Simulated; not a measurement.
# PbI2, r2SCAN: a self-consistent calculation at fixed positions

Program: an electronic-structure code (development build), plane waves with its own PAW datasets. The cell matches entry 9009142 of the Crystallography Open Database, at 1.013 times its volume per atom.

## Input

Lengths are in Å, energies in eV and positions fractional. Keys for the starting density, mixing and convergence are left out.

```yaml
crystal:
  lattice:
    - [2.28813888, 1.321055, 7.00852369]
    - [-2.28813888, 1.321055, 7.00852369]
    - [0.0, -2.64212004, 7.00852369]
  atoms:
    - { symbol: Pb, position: [0.0, 0.0, 0.0] }
    - { symbol: I, position: [0.245, 0.245, 0.245] }
    - { symbol: I, position: [0.755, 0.755, 0.755] }
kpoints:
  mp_grid: { grid: [5, 5, 5], shift: [0.5, 0.5, 0.5] }
magnetization:
  spin_polarized: false
scf:
  occupations: { method: fermi_dirac }
  lower_state_search: "off"
hamiltonian:
  pseudopotentials: { kind: paw }
  xc: r2scan
basis:
  ecutwfc: 500
```

## Result

- Free energy: -26979.1811 eV per cell, -8993.0604 eV per atom (its zero depends on the PAW datasets)
- Energy extrapolated to zero smearing: -26979.1811 eV per cell
- Valence electrons: 48
- k-points at the start of the run: 19
- Spin: not polarised

Electrons near each atom are the smooth valence density's integral over a sphere (radii in Å: Pb 1.40, I 1.40). The spheres may overlap, only waves up to 11 Å⁻¹ are summed, and the values aren't ionic charges.

| Atom | Electrons |
|---|---|
| Pb 1 | 11.82 |
| I 2 | 15.09 |
| I 3 | 15.09 |

Long-wave Fourier components of the smooth valence density, as its integral over the cell times exp(-iG·r), in electrons:

| h k l | d, Å | Re | Im |
|---|---|---|---|
| 1 1 1 | 7.008 | 9.17 | 0.00 |
| 0 0 1 | 3.895 | 9.98 | 0.00 |
| 0 1 0 | 3.895 | 9.98 | 0.00 |
| 1 0 0 | 3.895 | 9.98 | 0.00 |
| 0 1 1 | 3.708 | -14.8 | 0.00 |
| 1 1 0 | 3.708 | -14.8 | 0.00 |
| 1 0 1 | 3.708 | -14.8 | 0.00 |
| 2 2 2 | 3.504 | -13.9 | 0.00 |
| 1 1 2 | 3.164 | 28.9 | 0.00 |
| 1 2 1 | 3.164 | 28.9 | 0.00 |
| 2 1 1 | 3.164 | 28.9 | 0.00 |
| 1 2 2 | 2.884 | 10.1 | 0.00 |
| 2 1 2 | 2.884 | 10.1 | 0.00 |
| 2 2 1 | 2.884 | 10.1 | 0.00 |

This state isn't known to be the ground state.
